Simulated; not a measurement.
# Ca2CuO3AuSeS2, a composed functional +U: a self-consistent calculation at fixed positions

Program: an electronic-structure code (development build), plane waves with its own PAW datasets. The cell is a stack of two films. It was generated, and needn't be a real material.

## Input

Lengths are in Å, energies in eV and positions fractional. Keys for the starting density, mixing and convergence are left out.

```yaml
crystal:
  lattice:
    - [3.49478, 0.01615, -0.041007]
    - [-0.853244, -7.281064, -0.077536]
    - [-0.082623, 0.085464, 7.04967]
  atoms:
    - { symbol: Ca, position: [0.909447, 0.859795, 0.034276] }
    - { symbol: Ca, position: [0.56288, 0.139968, 0.333317] }
    - { symbol: Cu, position: [0.238963, 0.494818, 0.183155], spin: 1.0 }
    - { symbol: O, position: [0.094753, 0.205831, 0.119494] }
    - { symbol: O, position: [0.369287, 0.794206, 0.252714] }
    - { symbol: O, position: [0.185133, 0.40453, 0.405328] }
    - { symbol: Au, position: [0.346924, 0.349833, 0.706152] }
    - { symbol: Se, position: [0.845828, 0.854815, 0.693706] }
    - { symbol: S, position: [0.340048, 0.66323, 0.588358] }
    - { symbol: S, position: [0.337599, 0.051125, 0.807177] }
kpoints:
  mp_grid: { grid: [5, 3, 3], shift: [0.0, 0.0, 0.0] }
magnetization:
  spin_polarized: true
scf:
  occupations: { method: fermi_dirac, width: 0.0272 }
hamiltonian:
  pseudopotentials: { kind: paw }
  xc: { exchange: { slater: 0.68, rpbe: 0.32 }, correlation: lda }
  hubbard:
    projectors: all-electron-ortho-atomic
    sites: [{ species: Cu, l: d, u: 3.02, j: 0.8 }]
basis:
  ecutwfc: 420
```

## Result

- Free energy: -32051.1800 eV per cell, -3205.1180 eV per atom (its zero depends on the PAW datasets)
- Energy extrapolated to zero smearing: -32051.1758 eV per cell
- Valence electrons: 104
- k-points at the start of the run: 23
- Spin: collinear, with every site's spin moment under 0.01 μB

Electrons near each atom are the smooth valence density's integral over a sphere (radii in Å: Ca 1.40, Cu 1.40, O 0.95, Au 1.40, Se 1.40, S 1.32). The spheres may overlap, only waves up to 11 Å⁻¹ are summed, and the values aren't ionic charges.

| Atom | Electrons |
|---|---|
| Ca 1 | 8.80 |
| Ca 2 | 8.49 |
| Cu 3 | 18.86 |
| O 4 | 5.50 |
| O 5 | 5.51 |
| O 6 | 5.60 |
| Au 7 | 17.86 |
| Se 8 | 15.46 |
| S 9 | 5.33 |
| S 10 | 5.57 |

Eigenvalues of the Hubbard occupation matrices (spin up; spin down):

- Cu 3 3d: 0.86 0.97 0.99 0.99 1.00; 0.86 0.97 0.99 0.99 1.00

Long-wave Fourier components of the smooth valence density, as its integral over the cell times exp(-iG·r), in electrons:

| h k l | d, Å | Re | Im |
|---|---|---|---|
| 0 1 0 | 7.275 | -7.31 | -3.39 |
| 0 0 1 | 7.047 | -1.43 | -0.81 |
| 0 1 -1 | 5.124 | 6.30 | -8.75 |
| 0 1 1 | 5.001 | 0.51 | 14.9 |
| 0 2 0 | 3.638 | 0.21 | 25.4 |
| 0 0 2 | 3.523 | -32.0 | -24.2 |
| 1 0 0 | 3.468 | -0.94 | -26.6 |
| 1 -1 0 | 3.290 | 22.3 | 20.7 |
| 0 2 -1 | 3.265 | 23.9 | 9.66 |
| 0 1 -2 | 3.202 | 0.65 | -5.99 |
| 0 2 1 | 3.201 | -13.0 | -13.2 |
| 1 0 -1 | 3.144 | 23.7 | -1.17 |
| 0 1 2 | 3.141 | 13.6 | 14.4 |
| 1 0 1 | 3.080 | -4.44 | -2.47 |

This state isn't known to be the ground state.
